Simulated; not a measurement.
# Cl9Mn3K3, a composed functional: a self-consistent calculation at fixed positions

Program: an electronic-structure code (development build), plane waves with its own PAW datasets. The cell is a known structure type with other elements put in, then strained and with its atoms displaced. It was generated, and needn't be a real material.

## Input

Lengths are in Å, energies in eV and positions fractional. Keys for the starting density, mixing and convergence are left out.

```yaml
crystal:
  lattice:
    - [3.49645, 6.65593, -0.010671]
    - [-3.448096, 6.628013, 0.230159]
    - [-0.318724, -4.268753, 8.283905]
  atoms:
    - { symbol: Cl, position: [0.011252, 0.003239, 0.502713] }
    - { symbol: Cl, position: [0.491887, 0.00399, 0.502732] }
    - { symbol: Cl, position: [0.007847, 0.490509, 0.508182] }
    - { symbol: Cl, position: [0.212647, 0.215886, 0.164736] }
    - { symbol: Cl, position: [0.735098, 0.222779, 0.174405] }
    - { symbol: Cl, position: [0.214011, 0.746976, 0.173394] }
    - { symbol: Mn, position: [0.119099, 0.119614, 0.34876] }
    - { symbol: Mn, position: [0.99537, 0.003195, 0.996996] }
    - { symbol: K, position: [0.719098, 0.71775, 0.15647] }
    - { symbol: Cl, position: [0.783475, 0.789253, 0.830008] }
    - { symbol: Cl, position: [0.249625, 0.780528, 0.822144] }
    - { symbol: Cl, position: [0.791585, 0.245812, 0.829736] }
    - { symbol: K, position: [0.495192, 0.50128, 0.491782] }
    - { symbol: Mn, position: [0.883881, 0.879747, 0.650682] }
    - { symbol: K, position: [0.281086, 0.279325, 0.841548] }
kpoints:
  mp_grid: { grid: [3, 3, 2], shift: [0.5, 0.5, 0.0] }
magnetization:
  spin_polarized: false
scf:
  occupations: { method: gaussian, width: 0.1964 }
  lower_state_search: "off"
hamiltonian:
  pseudopotentials: { kind: paw }
  xc: { exchange: slater, correlation: pbe }
basis:
  ecutwfc: 420
```

## Result

- Free energy: -25116.4733 eV per cell, -1674.4316 eV per atom (its zero depends on the PAW datasets)
- Energy extrapolated to zero smearing: -25116.1981 eV per cell
- Valence electrons: 135
- k-points at the start of the run: 10
- Spin: not polarised

Electrons near each atom are the smooth valence density's integral over a sphere (radii in Å: Cl 1.28, Mn 1.40, K 1.40). The spheres may overlap, only waves up to 11 Å⁻¹ are summed, and the values aren't ionic charges.

| Atom | Electrons |
|---|---|
| Cl 1 | 6.12 |
| Cl 2 | 6.18 |
| Cl 3 | 6.14 |
| Cl 4 | 6.11 |
| Cl 5 | 6.12 |
| Cl 6 | 6.15 |
| Mn 7 | 14.31 |
| Mn 8 | 14.47 |
| K 9 | 7.76 |
| Cl 10 | 6.11 |
| Cl 11 | 6.15 |
| Cl 12 | 6.20 |
| K 13 | 7.76 |
| Mn 14 | 14.28 |
| K 15 | 7.77 |

Long-wave Fourier components of the smooth valence density, as the integral over the cell of the density times exp(-iG·r), in electrons:

| h k l | d, Å | Re | Im |
|---|---|---|---|
| 0 0 1 | 8.338 | -2.65 | 0.53 |
| 1 1 -1 | 6.360 | 35.0 | 1.16 |
| 0 1 0 | 6.057 | 33.6 | -0.90 |
| 1 1 0 | 5.953 | 15.6 | -0.06 |
| 1 0 0 | 5.926 | 33.8 | -1.09 |
| 1 0 -1 | 5.637 | 16.0 | 0.20 |
| 0 1 -1 | 5.333 | 16.4 | -1.20 |
| 0 1 1 | 4.558 | -7.79 | 0.91 |
| 1 1 -2 | 4.472 | -7.54 | -2.49 |
| 1 0 1 | 4.293 | -7.08 | 2.99 |
| 0 0 2 | 4.169 | 3.97 | -0.01 |
| 1 1 1 | 4.066 | -15.6 | 0.36 |
| 1 0 -2 | 3.977 | -14.5 | 0.10 |
| 2 1 -1 | 3.747 | 39.2 | -0.51 |

This state isn't known to be the ground state. Spin polarisation was switched off, and a magnetic state may lie much lower.
